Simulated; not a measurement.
# BCl4, PBE: a self-consistent calculation at fixed positions

Program: an electronic-structure code (development build), plane waves with its own PAW datasets. The system is an isolated atom, molecule or cluster in a periodic box.

## Input

Lengths are in Å, energies in eV and positions fractional. Keys for the starting density, mixing and convergence are left out.

```yaml
crystal:
  lattice:
    - [10.598229, 0.0, 0.0]
    - [0.0, 10.598229, 0.0]
    - [0.0, 0.0, 10.598229]
  atoms:
    - { symbol: B, position: [0.5, 0.5, 0.5] }
    - { symbol: Cl, position: [0.597666477, 0.597666477, 0.597666477] }
    - { symbol: Cl, position: [0.597666477, 0.402333523, 0.402333523] }
    - { symbol: Cl, position: [0.402333523, 0.597666477, 0.402333523] }
    - { symbol: Cl, position: [0.402333523, 0.402333523, 0.597666477] }
kpoints:
  mp_grid: { grid: [1, 1, 1], shift: [0.0, 0.0, 0.0] }
magnetization:
  spin_polarized: false
scf:
  occupations: { method: cold, width: 0.0572 }
  lower_state_search: "off"
hamiltonian:
  pseudopotentials: { kind: paw }
  xc: pbe
total_charge: -1
basis:
  ecutwfc: 420
```

## Result

- Free energy: -4482.3555 eV per cell, -896.4711 eV per atom (its zero depends on the PAW datasets)
- Energy extrapolated to zero smearing: -4482.3555 eV per cell
- Valence electrons: 32
- k-points at the start of the run: 1
- Spin: not polarised

Electrons near each atom are the smooth valence density's integral over a sphere (radii in Å: B 1.15, Cl 1.28). The spheres may overlap, only waves up to 11 Å⁻¹ are summed, and the values aren't ionic charges.

| Atom | Electrons |
|---|---|
| B 1 | 3.75 |
| Cl 2 | 6.38 |
| Cl 3 | 6.38 |
| Cl 4 | 6.38 |
| Cl 5 | 6.38 |

Long-wave Fourier components of the smooth valence density, as its integral over the cell times exp(-iG·r), in electrons:

| h k l | d, Å | Re | Im |
|---|---|---|---|
| 0 0 1 | 10.598 | -25.0 | 0.00 |
| 0 1 0 | 10.598 | -25.0 | 0.00 |
| 1 0 0 | 10.598 | -25.0 | 0.00 |
| 0 1 1 | 7.494 | 19.6 | 0.00 |
| 0 1 -1 | 7.494 | 19.6 | 0.00 |
| 1 0 1 | 7.494 | 19.6 | 0.00 |
| 1 0 -1 | 7.494 | 19.6 | 0.00 |
| 1 1 0 | 7.494 | 19.6 | 0.00 |
| 1 -1 0 | 7.494 | 19.6 | 0.00 |
| 1 1 1 | 6.119 | -15.4 | -4.60 |
| 1 1 -1 | 6.119 | -15.4 | 4.60 |
| 1 -1 1 | 6.119 | -15.4 | 4.60 |
| 1 -1 -1 | 6.119 | -15.4 | -4.60 |
| 0 0 2 | 5.299 | 9.75 | 0.00 |

This state isn't known to be the ground state.
